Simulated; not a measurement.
# Cd3ZrSc2F6, r2SCAN: a self-consistent calculation at fixed positions

Program: an electronic-structure code (development build), plane waves with its own PAW datasets. The cell is a stack of two films. It was generated, and needn't be a real material.

## Input

Lengths are in Å, energies in eV and positions fractional. Keys for the starting density, mixing and convergence are left out.

```yaml
crystal:
  lattice:
    - [5.509765, -0.005823, 0.005959]
    - [2.722387, -4.76448, 0.009701]
    - [0.007869, -0.010265, 7.201182]
  atoms:
    - { symbol: Cd, position: [0.609734, 0.591093, 0.208491] }
    - { symbol: Cd, position: [0.115152, 0.081298, 0.208106] }
    - { symbol: Cd, position: [0.09142, 0.590606, 0.210073] }
    - { symbol: Zr, position: [0.596332, 0.095949, 0.206985] }
    - { symbol: Sc, position: [0.590994, 0.780538, 0.621466] }
    - { symbol: Sc, position: [0.916871, 0.130761, 0.883899] }
    - { symbol: F, position: [0.909086, 0.768632, 0.487801] }
    - { symbol: F, position: [0.549682, 0.500355, 0.495569] }
    - { symbol: F, position: [0.274624, 0.136736, 0.497195] }
    - { symbol: F, position: [0.248482, 0.824924, 0.754074] }
    - { symbol: F, position: [0.612677, 0.082138, 0.748968] }
    - { symbol: F, position: [0.886601, 0.461778, 0.741951] }
kpoints:
  mp_grid: { grid: [4, 4, 3], shift: [0.0, 0.0, 0.5] }
magnetization:
  spin_polarized: false
scf:
  occupations: { method: gaussian, width: 0.0253 }
  lower_state_search: "off"
hamiltonian:
  pseudopotentials: { kind: paw }
  xc: r2scan
basis:
  ecutwfc: 500
```

## Result

- Free energy: -38146.5849 eV per cell, -3178.8821 eV per atom (its zero depends on the PAW datasets)
- Energy extrapolated to zero smearing: -38146.5830 eV per cell
- Valence electrons: 136
- k-points at the start of the run: 26
- Spin: not polarised

Electrons near each atom are the smooth valence density's integral over a sphere (radii in Å: Cd 1.40, Zr 1.40, Sc 1.40, F 0.96). The spheres may overlap, only waves up to 11 Å⁻¹ are summed, and the values aren't ionic charges.

| Atom | Electrons |
|---|---|
| Cd 1 | 19.14 |
| Cd 2 | 19.18 |
| Cd 3 | 19.07 |
| Zr 4 | 10.21 |
| Sc 5 | 10.59 |
| Sc 6 | 9.83 |
| F 7 | 6.76 |
| F 8 | 6.78 |
| F 9 | 6.73 |
| F 10 | 6.78 |
| F 11 | 6.78 |
| F 12 | 6.80 |

Long-wave Fourier components of the smooth valence density, as its integral over the cell times exp(-iG·r), in electrons:

| h k l | d, Å | Re | Im |
|---|---|---|---|
| 0 0 1 | 7.201 | -3.16 | -31.1 |
| 1 0 0 | 4.781 | 5.22 | 5.01 |
| 0 1 0 | 4.762 | 1.51 | 9.61 |
| 1 1 0 | 4.757 | 0.59 | -18.5 |
| 1 0 1 | 3.984 | 1.22 | -7.12 |
| 1 0 -1 | 3.982 | 23.8 | 5.89 |
| 0 1 1 | 3.977 | 5.93 | 3.10 |
| 1 1 1 | 3.975 | 11.5 | 0.38 |
| 0 1 -1 | 3.967 | 0.41 | -22.4 |
| 1 1 -1 | 3.963 | 12.5 | -0.66 |
| 0 0 2 | 3.601 | -44.1 | -25.8 |
| 1 0 2 | 2.877 | -7.57 | 9.29 |
| 0 1 2 | 2.876 | 13.7 | 2.06 |
| 1 1 2 | 2.876 | -8.92 | 17.6 |

This state isn't known to be the ground state.
